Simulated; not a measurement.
# Cu2S4SnFe, r2SCAN: a self-consistent calculation at fixed positions

Program: an electronic-structure code (development build), plane waves with its own PAW datasets. The cell is strained, with displaced atoms. It was generated, and needn't be a real material.

## Input

Lengths are in Å, energies in eV and positions fractional. Keys for the starting density, mixing and convergence are left out.

```yaml
crystal:
  lattice:
    - [5.332438, -0.03022, 0.005128]
    - [-0.03022, 5.38552, 0.028287]
    - [0.005128, 0.028287, 5.265916]
  atoms:
    - { symbol: Cu, position: [0.00136, 0.508304, 0.50389] }
    - { symbol: Cu, position: [0.489492, 0.999369, 0.510794] }
    - { symbol: S, position: [0.313037, 0.283163, 0.213173] }
    - { symbol: S, position: [0.224113, 0.725056, 0.732224] }
    - { symbol: S, position: [0.729823, 0.768727, 0.256925] }
    - { symbol: S, position: [0.729551, 0.284339, 0.75584] }
    - { symbol: Sn, position: [0.995681, 0.021994, 0.012106] }
    - { symbol: Fe, position: [0.464279, 0.557055, 0.018647] }
kpoints:
  mp_grid: { grid: [4, 4, 4], shift: [0.0, 0.0, 0.0] }
magnetization:
  spin_polarized: false
scf:
  occupations: { method: fermi_dirac, width: 0.1176 }
  lower_state_search: "off"
hamiltonian:
  pseudopotentials: { kind: paw }
  xc: r2scan
basis:
  ecutwfc: 500
```

## Result

- Free energy: -27411.2863 eV per cell, -3426.4108 eV per atom (its zero depends on the PAW datasets)
- Energy extrapolated to zero smearing: -27411.1838 eV per cell
- Valence electrons: 92
- k-points at the start of the run: 36
- Spin: not polarised

Electrons near each atom are the smooth valence density's integral over a sphere (radii in Å: Cu 1.40, S 1.32, Sn 1.40, Fe 1.40). The spheres may overlap, only waves up to 11 Å⁻¹ are summed, and the values aren't ionic charges.

| Atom | Electrons |
|---|---|
| Cu 1 | 18.84 |
| Cu 2 | 18.68 |
| S 3 | 5.72 |
| S 4 | 5.68 |
| S 5 | 5.59 |
| S 6 | 5.41 |
| Sn 7 | 12.44 |
| Fe 8 | 16.26 |

Long-wave Fourier components of the smooth valence density, as the integral over the cell of the density times exp(-iG·r), in electrons:

| h k l | d, Å | Re | Im |
|---|---|---|---|
| 0 1 0 | 5.385 | -4.18 | 4.49 |
| 1 0 0 | 5.332 | -4.69 | -3.78 |
| 0 0 1 | 5.266 | -8.61 | -0.80 |
| 1 -1 0 | 3.811 | -11.6 | 5.90 |
| 0 1 1 | 3.785 | -2.09 | 1.06 |
| 1 1 0 | 3.768 | -9.23 | -0.04 |
| 1 0 1 | 3.751 | -3.22 | 0.18 |
| 0 1 -1 | 3.745 | -3.15 | 0.40 |
| 1 0 -1 | 3.743 | -3.38 | -3.72 |
| 1 -1 -1 | 3.096 | 46.0 | 22.9 |
| 1 -1 1 | 3.078 | 49.9 | -4.68 |
| 1 1 1 | 3.077 | 49.1 | 4.85 |
| 1 1 -1 | 3.051 | 47.5 | -8.83 |
| 0 2 0 | 2.692 | 34.9 | -8.75 |

This state isn't known to be the ground state. Spin polarisation was switched off, and a magnetic state may lie much lower.
